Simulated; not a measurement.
# GdGa3, a composed functional: a self-consistent calculation at fixed positions

Program: an electronic-structure code (development build), plane waves with its own PAW datasets. The cell is a known structure type with other elements put in, then strained and with its atoms displaced. It was generated, and needn't be a real material.

## Input

Lengths are in Å, energies in eV and positions fractional. Keys for the starting density, mixing and convergence are left out.

```yaml
crystal:
  lattice:
    - [4.351231, -0.005843, 0.008258]
    - [-0.005843, 4.316511, 0.022634]
    - [0.008258, 0.022634, 4.298188]
  atoms:
    - { symbol: Gd, position: [0.940333, 0.968073, 0.987519] }
    - { symbol: Ga, position: [0.896911, 0.446027, 0.553794] }
    - { symbol: Ga, position: [0.471823, 0.050785, 0.527139] }
    - { symbol: Ga, position: [0.372357, 0.510744, 0.029209] }
kpoints:
  mp_grid: { grid: [4, 4, 4], shift: [0.5, 0.5, 0.5] }
magnetization:
  spin_polarized: false
scf:
  occupations: { method: fermi_dirac }
  lower_state_search: "off"
hamiltonian:
  pseudopotentials: { kind: paw }
  xc: { exchange: pbe, correlation: pbe }
basis:
  ecutwfc: 420
```

## Result

- Free energy: -20675.8896 eV per cell, -5168.9724 eV per atom (its zero depends on the PAW datasets)
- Energy extrapolated to zero smearing: -20675.5004 eV per cell
- Valence electrons: 57
- k-points at the start of the run: 32
- Spin: not polarised

Electrons near each atom are the smooth valence density's integral over a sphere (radii in Å: Gd 1.40, Ga 1.40). The spheres may overlap, only waves up to 11 Å⁻¹ are summed, and the values aren't ionic charges.

| Atom | Electrons |
|---|---|
| Gd 1 | 16.01 |
| Ga 2 | 12.04 |
| Ga 3 | 12.01 |
| Ga 4 | 11.95 |

Long-wave Fourier components of the smooth valence density, as its integral over the cell times exp(-iG·r), in electrons:

| h k l | d, Å | Re | Im |
|---|---|---|---|
| 1 0 0 | 4.351 | 3.19 | 1.83 |
| 0 1 0 | 4.316 | 2.65 | -3.47 |
| 0 0 1 | 4.298 | 3.35 | 4.49 |
| 1 -1 0 | 3.068 | -0.44 | 1.73 |
| 1 0 1 | 3.064 | 2.53 | -3.39 |
| 0 1 1 | 3.062 | 2.44 | 9.58 |
| 1 1 0 | 3.060 | 1.63 | 5.60 |
| 1 0 -1 | 3.052 | 8.70 | -9.11 |
| 0 1 -1 | 3.030 | -0.51 | 7.29 |
| 1 1 1 | 2.505 | 28.1 | 12.0 |
| 1 -1 -1 | 2.503 | 25.6 | 17.8 |
| 1 -1 1 | 2.492 | 30.4 | 9.64 |
| 1 1 -1 | 2.481 | 22.5 | 18.6 |
| 2 0 0 | 2.176 | 14.1 | 22.1 |

This state isn't known to be the ground state.
